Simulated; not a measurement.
# Ba2I2F, revPBE0: a self-consistent calculation at fixed positions

Program: an electronic-structure code (development build), plane waves with its own PAW datasets. The cell is a crystal's, with a point defect. It was generated, and needn't be a real material.

## Input

Lengths are in Å, energies in eV and positions fractional. Keys for the starting density, mixing and convergence are left out.

```yaml
crystal:
  lattice:
    - [4.719343, -0.006575, -0.032034]
    - [-0.006575, 4.648227, 0.010846]
    - [-0.054803, 0.018555, 8.126596]
  atoms:
    - { symbol: Ba, position: [0.223679, 0.215611, 0.156938] }
    - { symbol: Ba, position: [0.770757, 0.74394, 0.833641] }
    - { symbol: I, position: [0.284534, 0.263592, 0.664818] }
    - { symbol: I, position: [0.708262, 0.697885, 0.348096] }
    - { symbol: F, position: [0.729272, 0.206618, 0.007868] }
kpoints:
  mp_grid: { grid: [2, 2, 1], shift: [0, 0, 0] }
magnetization:
  spin_polarized: false
scf:
  occupations: { method: cold, width: 0.018 }
hamiltonian:
  pseudopotentials: { kind: paw }
  xc: revpbe0
basis:
  ecutwfc: 420
```

## Result

The hybrid ran on the mesh above. Its free energy and density were then corrected to a 4×4×3 mesh, by adding the change that a revPBE run showed between the two meshes.

- Free energy: -27777.9291 eV per cell, -5555.5858 eV per atom (its zero depends on the PAW datasets)
- Valence electrons: 61
- k-points at the start of the run: 4
- Spin: not polarised

Electrons near each atom are the smooth valence density's integral over a sphere (radii in Å: Ba 1.40, I 1.40, F 0.96). The spheres may overlap, only waves up to 11 Å⁻¹ are summed, and the values aren't ionic charges.

| Atom | Electrons |
|---|---|
| Ba 1 | 7.33 |
| Ba 2 | 7.34 |
| I 3 | 15.15 |
| I 4 | 15.15 |
| F 5 | 6.74 |

Long-wave Fourier components of the smooth valence density, as its integral over the cell times exp(-iG·r), in electrons:

| h k l | d, Å | Re | Im |
|---|---|---|---|
| 0 0 1 | 8.126 | -1.51 | 0.58 |
| 1 0 0 | 4.719 | -5.50 | 6.20 |
| 0 1 0 | 4.648 | -2.72 | -6.60 |
| 1 0 -1 | 4.105 | -8.75 | 4.85 |
| 0 0 2 | 4.063 | -8.66 | -0.08 |
| 1 0 1 | 4.057 | 15.3 | 5.30 |
| 0 1 1 | 4.043 | 16.6 | -5.42 |
| 0 1 -1 | 4.027 | -6.42 | -7.81 |
| 1 -1 0 | 3.316 | 24.0 | -2.20 |
| 1 1 0 | 3.307 | -21.9 | -1.64 |
| 1 0 -2 | 3.100 | 25.1 | 7.36 |
| 1 -1 -1 | 3.084 | -14.1 | 0.71 |
| 1 1 -1 | 3.070 | 20.2 | 5.50 |
| 0 1 2 | 3.066 | -22.2 | -7.39 |

This state isn't known to be the ground state.
